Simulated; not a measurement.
# GdAu2, a composed functional: a self-consistent calculation at fixed positions

Program: an electronic-structure code (development build), plane waves with its own PAW datasets. The cell is a known structure type with other elements put in, at an estimated volume. It was generated, and needn't be a real material.

## Input

Lengths are in Å, energies in eV and positions fractional. Keys for the starting density, mixing and convergence are left out.

```yaml
crystal:
  lattice:
    - [0.0, 4.493429, 0.0]
    - [4.493429, 0.0, 0.0]
    - [2.246715, 2.246715, -5.342542]
  atoms:
    - { symbol: Gd, position: [0.0, 0.0, 0.0] }
    - { symbol: Au, position: [0.75, 0.25, 0.5] }
    - { symbol: Au, position: [0.25, 0.75, 0.5] }
kpoints:
  mp_grid: { grid: [4, 4, 4], shift: [0.0, 0.0, 0.0] }
magnetization:
  spin_polarized: false
scf:
  occupations: { method: fermi_dirac }
  lower_state_search: "off"
hamiltonian:
  pseudopotentials: { kind: paw }
  xc: { exchange: { rpbe: 0.49, pbe: 0.51 }, correlation: pbe }
basis:
  ecutwfc: 420
```

## Result

- Free energy: -35643.5371 eV per cell, -11881.1790 eV per atom (its zero depends on the PAW datasets)
- Energy extrapolated to zero smearing: -35643.0417 eV per cell
- Valence electrons: 56
- k-points at the start of the run: 13
- Spin: not polarised

Electrons near each atom are the smooth valence density's integral over a sphere (radii in Å: Gd 1.40, Au 1.40). The spheres may overlap, only waves up to 11 Å⁻¹ are summed, and the values aren't ionic charges.

| Atom | Electrons |
|---|---|
| Gd 1 | 15.66 |
| Au 2 | 17.65 |
| Au 3 | 17.65 |

Long-wave Fourier components of the smooth valence density, as its integral over the cell times exp(-iG·r), in electrons:

| h k l | d, Å | Re | Im |
|---|---|---|---|
| 0 0 1 | 5.343 | -18.0 | 0.00 |
| 0 1 0 | 4.142 | 13.0 | 0.00 |
| 0 1 1 | 4.142 | 13.0 | 0.00 |
| 1 0 0 | 4.142 | 13.0 | 0.00 |
| 1 0 1 | 4.142 | 13.0 | 0.00 |
| 1 1 1 | 3.177 | -13.4 | 0.00 |
| 1 -1 0 | 3.177 | -13.4 | 0.00 |
| 0 1 2 | 2.791 | 9.96 | 0.00 |
| 0 1 -1 | 2.791 | 9.96 | 0.00 |
| 1 0 2 | 2.791 | 9.96 | 0.00 |
| 1 0 -1 | 2.791 | 9.96 | 0.00 |
| 1 1 2 | 2.731 | 31.2 | 0.00 |
| 1 1 0 | 2.731 | 31.2 | 0.00 |
| 1 -1 1 | 2.731 | 31.2 | 0.00 |

This state isn't known to be the ground state.
